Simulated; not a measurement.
# B2Na6Se6, a composed functional: a self-consistent calculation at fixed positions

Program: an electronic-structure code (development build), plane waves with its own PAW datasets. The cell is a known structure type with other elements put in, at an estimated volume. It was generated, and needn't be a real material.

## Input

Lengths are in Å, energies in eV and positions fractional. Keys for the starting density, mixing and convergence are left out.

```yaml
crystal:
  lattice:
    - [0.0, 6.921389, 0.0]
    - [6.155404, -3.460695, 0.0]
    - [-2.0324, 3.460695, -7.695808]
  atoms:
    - { symbol: B, position: [0.9217, 0.75, 0.75] }
    - { symbol: B, position: [0.0783, 0.25, 0.25] }
    - { symbol: Na, position: [0.61623, 0.30978, 0.5043] }
    - { symbol: Na, position: [0.81075, 0.19022, 0.9957] }
    - { symbol: Na, position: [0.38377, 0.69022, 0.4957] }
    - { symbol: Na, position: [0.18925, 0.80978, 0.0043] }
    - { symbol: Se, position: [0.64347, 0.75, 0.75] }
    - { symbol: Se, position: [0.35653, 0.25, 0.25] }
    - { symbol: Na, position: [0.5, 0.5, 0.0] }
    - { symbol: Na, position: [0.0, 0.0, 0.5] }
    - { symbol: Se, position: [0.1934, 0.01779, 0.74679] }
    - { symbol: Se, position: [0.9224, 0.48221, 0.75321] }
    - { symbol: Se, position: [0.8066, 0.98221, 0.25321] }
    - { symbol: Se, position: [0.0776, 0.51779, 0.24679] }
kpoints:
  mp_grid: { grid: [3, 3, 3], shift: [0.0, 0.0, 0.5] }
magnetization:
  spin_polarized: false
scf:
  occupations: { method: fermi_dirac, width: 0.0139 }
  lower_state_search: "off"
hamiltonian:
  pseudopotentials: { kind: paw }
  xc: { exchange: r2scan, correlation: pbesol }
basis:
  ecutwfc: 500
```

## Result

- Free energy: -42175.6347 eV per cell, -3012.5453 eV per atom (its zero depends on the PAW datasets)
- Energy extrapolated to zero smearing: -42175.6347 eV per cell
- Valence electrons: 156
- k-points at the start of the run: 10
- Spin: not polarised

Electrons near each atom are the smooth valence density's integral over a sphere (radii in Å: B 1.15, Na 1.40, Se 1.40). The spheres may overlap, only waves up to 11 Å⁻¹ are summed, and the values aren't ionic charges.

| Atom | Electrons |
|---|---|
| B 1 | 3.16 |
| B 2 | 3.16 |
| Na 3 | 8.23 |
| Na 4 | 8.23 |
| Na 5 | 8.23 |
| Na 6 | 8.23 |
| Se 7 | 15.32 |
| Se 8 | 15.32 |
| Na 9 | 8.24 |
| Na 10 | 8.24 |
| Se 11 | 15.32 |
| Se 12 | 15.32 |
| Se 13 | 15.32 |
| Se 14 | 15.32 |

Long-wave Fourier components of the smooth valence density, as its integral over the cell times exp(-iG·r), in electrons:

| h k l | d, Å | Re | Im |
|---|---|---|---|
| 1 0 0 | 5.835 | 15.7 | 0.00 |
| 1 -1 1 | 5.835 | 15.7 | 0.00 |
| 0 1 -1 | 5.426 | 20.3 | 0.00 |
| 1 0 1 | 5.350 | -9.52 | 0.00 |
| 1 -1 0 | 5.350 | 9.52 | 0.00 |
| 0 1 1 | 4.216 | -28.4 | 0.00 |
| 1 -1 2 | 4.168 | -12.6 | 0.00 |
| 1 0 -1 | 4.168 | 12.6 | 0.00 |
| 0 0 2 | 3.848 | -35.6 | 0.00 |
| 1 0 2 | 3.669 | -24.8 | 0.00 |
| 1 -1 -1 | 3.669 | -24.8 | 0.00 |
| 1 1 0 | 3.530 | 6.35 | 0.00 |
| 1 -2 1 | 3.530 | -6.35 | 0.00 |
| 2 -1 1 | 3.461 | -7.29 | 0.00 |

This state isn't known to be the ground state.
